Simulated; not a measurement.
# F6OsPd, PBE: a self-consistent calculation at fixed positions

Program: an electronic-structure code (development build), plane waves with its own PAW datasets. The cell is a known structure type with other elements put in, then strained and with its atoms displaced. It was generated, and needn't be a real material.

## Input

Lengths are in Å, energies in eV and positions fractional. Keys for the starting density, mixing and convergence are left out.

```yaml
crystal:
  lattice:
    - [2.436254, 4.264458, 0.01909]
    - [-2.449331, 4.272008, -0.064074]
    - [0.079397, -2.868922, 4.474787]
  atoms:
    - { symbol: F, position: [0.238347, 0.61116, 0.760356] }
    - { symbol: F, position: [0.914608, 0.24433, 0.798247] }
    - { symbol: F, position: [0.620363, 0.885207, 0.771404] }
    - { symbol: F, position: [0.758773, 0.358034, 0.198298] }
    - { symbol: F, position: [0.078173, 0.780533, 0.233155] }
    - { symbol: F, position: [0.403912, 0.095605, 0.249839] }
    - { symbol: Os, position: [0.488521, 0.489128, 0.487477] }
    - { symbol: Pd, position: [0.982735, 0.019436, 0.030807] }
kpoints:
  mp_grid: { grid: [5, 5, 4], shift: [0.5, 0.5, 0.0] }
magnetization:
  spin_polarized: false
scf:
  occupations: { method: fermi_dirac }
  lower_state_search: "off"
hamiltonian:
  pseudopotentials: { kind: paw }
  xc: pbe
basis:
  ecutwfc: 420
```

## Result

- Free energy: -23194.8978 eV per cell, -2899.3622 eV per atom (its zero depends on the PAW datasets)
- Energy extrapolated to zero smearing: -23194.8308 eV per cell
- Valence electrons: 76
- k-points at the start of the run: 51
- Spin: not polarised

Electrons near each atom are the smooth valence density's integral over a sphere (radii in Å: F 0.96, Os 1.40, Pd 1.40). The spheres may overlap, only waves up to 11 Å⁻¹ are summed, and the values aren't ionic charges.

| Atom | Electrons |
|---|---|
| F 1 | 6.76 |
| F 2 | 6.76 |
| F 3 | 6.80 |
| F 4 | 7.17 |
| F 5 | 6.88 |
| F 6 | 6.81 |
| Os 7 | 15.02 |
| Pd 8 | 20.07 |

Long-wave Fourier components of the smooth valence density, as its integral over the cell times exp(-iG·r), in electrons:

| h k l | d, Å | Re | Im |
|---|---|---|---|
| 0 0 1 | 4.458 | 7.84 | -3.54 |
| 1 1 -1 | 4.078 | 3.80 | 1.10 |
| 1 0 0 | 4.065 | 4.25 | 1.60 |
| 0 1 0 | 4.005 | 4.79 | -2.73 |
| 0 1 -1 | 3.641 | 26.6 | 1.36 |
| 1 1 0 | 3.581 | 26.0 | 1.92 |
| 1 0 -1 | 3.539 | 25.6 | 5.91 |
| 1 0 1 | 2.655 | 18.1 | 2.90 |
| 1 1 -2 | 2.645 | 15.5 | 4.05 |
| 0 1 1 | 2.583 | 13.3 | -5.56 |
| 1 2 -1 | 2.462 | 0.55 | 0.92 |
| 2 1 -1 | 2.455 | 4.16 | 3.71 |
| 1 -1 0 | 2.442 | 3.49 | 2.75 |
| 0 1 -2 | 2.299 | -0.50 | -0.17 |

This state isn't known to be the ground state.
